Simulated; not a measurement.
# H2Sm2S, PBEsol: a self-consistent calculation at fixed positions

Program: an electronic-structure code (development build), plane waves with its own PAW datasets. The cell is a known structure type with other elements put in, at an estimated volume. It was generated, and needn't be a real material.

## Input

Lengths are in Å, energies in eV and positions fractional. Keys for the starting density, mixing and convergence are left out.

```yaml
crystal:
  lattice:
    - [1.905547, 3.300504, 0.0]
    - [-1.905547, 3.300504, 0.0]
    - [0.0, 0.0, 6.577987]
  atoms:
    - { symbol: H, position: [0.6667, 0.6666, 0.627] }
    - { symbol: H, position: [0.3333, 0.3334, 0.373] }
    - { symbol: Sm, position: [0.6667, 0.6666, 0.2803] }
    - { symbol: Sm, position: [0.3333, 0.3334, 0.7197] }
    - { symbol: S, position: [0.0, 0.0, 0.0] }
kpoints:
  mp_grid: { grid: [5, 5, 3], shift: [0.0, 0.0, 0.5] }
magnetization:
  spin_polarized: true
  magnetic_field: -43.87
scf:
  occupations: { method: fermi_dirac, width: 0.0905 }
hamiltonian:
  pseudopotentials: { kind: paw }
  xc: pbesol
basis:
  ecutwfc: 420
```

## Result

- Free energy: -17211.9930 eV per cell, -3442.3986 eV per atom (its zero depends on the PAW datasets)
- Energy extrapolated to zero smearing: -17211.7807 eV per cell
- Valence electrons: 40
- k-points at the start of the run: 24
- Spin: collinear
- Total spin moment of the cell: about -11.9 μB

Electrons near each atom are the smooth valence density's integral over a sphere (radii in Å: H 0.66, Sm 1.40, S 1.32). The spheres may overlap, only waves up to 11 Å⁻¹ are summed, and the values aren't ionic charges. The spin moments are the program's own, from other spheres that don't overlap.

| Atom | Electrons | Spin moment, μB |
|---|---|---|
| H 1 | 0.69 | -0.01 |
| H 2 | 0.69 | -0.01 |
| Sm 3 | 13.80 | -5.33 |
| Sm 4 | 13.80 | -5.33 |
| S 5 | 5.41 | 0.06 |

Long-wave Fourier components of the smooth valence density, as its integral over the cell times exp(-iG·r), in electrons:

| h k l | d, Å | Re | Im |
|---|---|---|---|
| 0 0 1 | 6.578 | -1.39 | 0.00 |
| 0 1 0 | 3.300 | -7.26 | 0.00 |
| 1 0 0 | 3.300 | -7.25 | 0.00 |
| 1 1 0 | 3.300 | -7.25 | 0.00 |
| 0 0 2 | 3.289 | -14.5 | 0.00 |
| 0 1 1 | 2.950 | 18.5 | 0.00 |
| 0 1 -1 | 2.950 | -8.94 | 0.00 |
| 1 0 1 | 2.950 | 18.5 | 0.00 |
| 1 0 -1 | 2.950 | -8.95 | 0.00 |
| 1 1 1 | 2.950 | -8.95 | 0.00 |
| 1 1 -1 | 2.950 | 18.5 | 0.00 |
| 0 1 2 | 2.330 | 4.35 | 0.00 |
| 0 1 -2 | 2.330 | 10.7 | 0.00 |
| 1 0 2 | 2.330 | 4.34 | 0.00 |

This state isn't known to be the ground state. An open f shell has many self-consistent states, and a run often ends in a higher one.
